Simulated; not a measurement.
# SePd, a composed functional: a self-consistent calculation at fixed positions

Program: an electronic-structure code (development build), plane waves with its own PAW datasets. The system is an isolated atom, molecule or cluster in a periodic box.

## Input

Lengths are in Å, energies in eV and positions fractional. Keys for the starting density, mixing and convergence are left out.

```yaml
crystal:
  lattice:
    - [11.682475, 0.0, 0.0]
    - [0.0, 12.608114, 0.0]
    - [0.0, 0.0, 11.966452]
  atoms:
    - { symbol: Se, position: [0.471956, 0.343701, 0.721807] }
    - { symbol: Pd, position: [0.317927, 0.398998, 0.546255] }
kpoints:
  mp_grid: { grid: [1, 1, 1], shift: [0.0, 0.0, 0.0] }
magnetization:
  spin_polarized: false
scf:
  occupations: { method: fermi_dirac }
  lower_state_search: "off"
hamiltonian:
  pseudopotentials: { kind: paw }
  xc: { exchange: r2scan, correlation: pbe }
basis:
  ecutwfc: 500
```

## Result

- Free energy: -12457.3026 eV per cell, -6228.6513 eV per atom (its zero depends on the PAW datasets)
- Energy extrapolated to zero smearing: -12457.1094 eV per cell
- Valence electrons: 34
- k-points at the start of the run: 1
- Spin: not polarised

Electrons near each atom are the smooth valence density's integral over a sphere (radii in Å: Se 1.40, Pd 1.40). The spheres may overlap, only waves up to 11 Å⁻¹ are summed, and the values aren't ionic charges.

| Atom | Electrons |
|---|---|
| Se 1 | 14.61 |
| Pd 2 | 16.85 |

Long-wave Fourier components of the smooth valence density, as its integral over the cell times exp(-iG·r), in electrons:

| h k l | d, Å | Re | Im |
|---|---|---|---|
| 0 1 0 | 12.608 | -22.7 | -23.4 |
| 0 0 1 | 11.966 | -19.3 | 20.5 |
| 1 0 0 | 11.682 | -22.7 | -18.4 |
| 0 1 1 | 8.680 | 29.9 | -0.48 |
| 0 1 -1 | 8.680 | -0.96 | 24.1 |
| 1 1 0 | 8.569 | 2.69 | 30.4 |
| 1 -1 0 | 8.569 | 25.3 | -2.89 |
| 1 0 1 | 8.359 | 16.4 | -1.74 |
| 1 0 -1 | 8.359 | 2.28 | 31.8 |
| 1 1 1 | 6.967 | -15.9 | -12.8 |
| 1 1 -1 | 6.967 | 20.1 | -22.6 |
| 1 -1 1 | 6.967 | -7.30 | 8.62 |
| 1 -1 -1 | 6.967 | -23.7 | -19.9 |
| 0 2 0 | 6.304 | -0.83 | 28.8 |

This state isn't known to be the ground state.
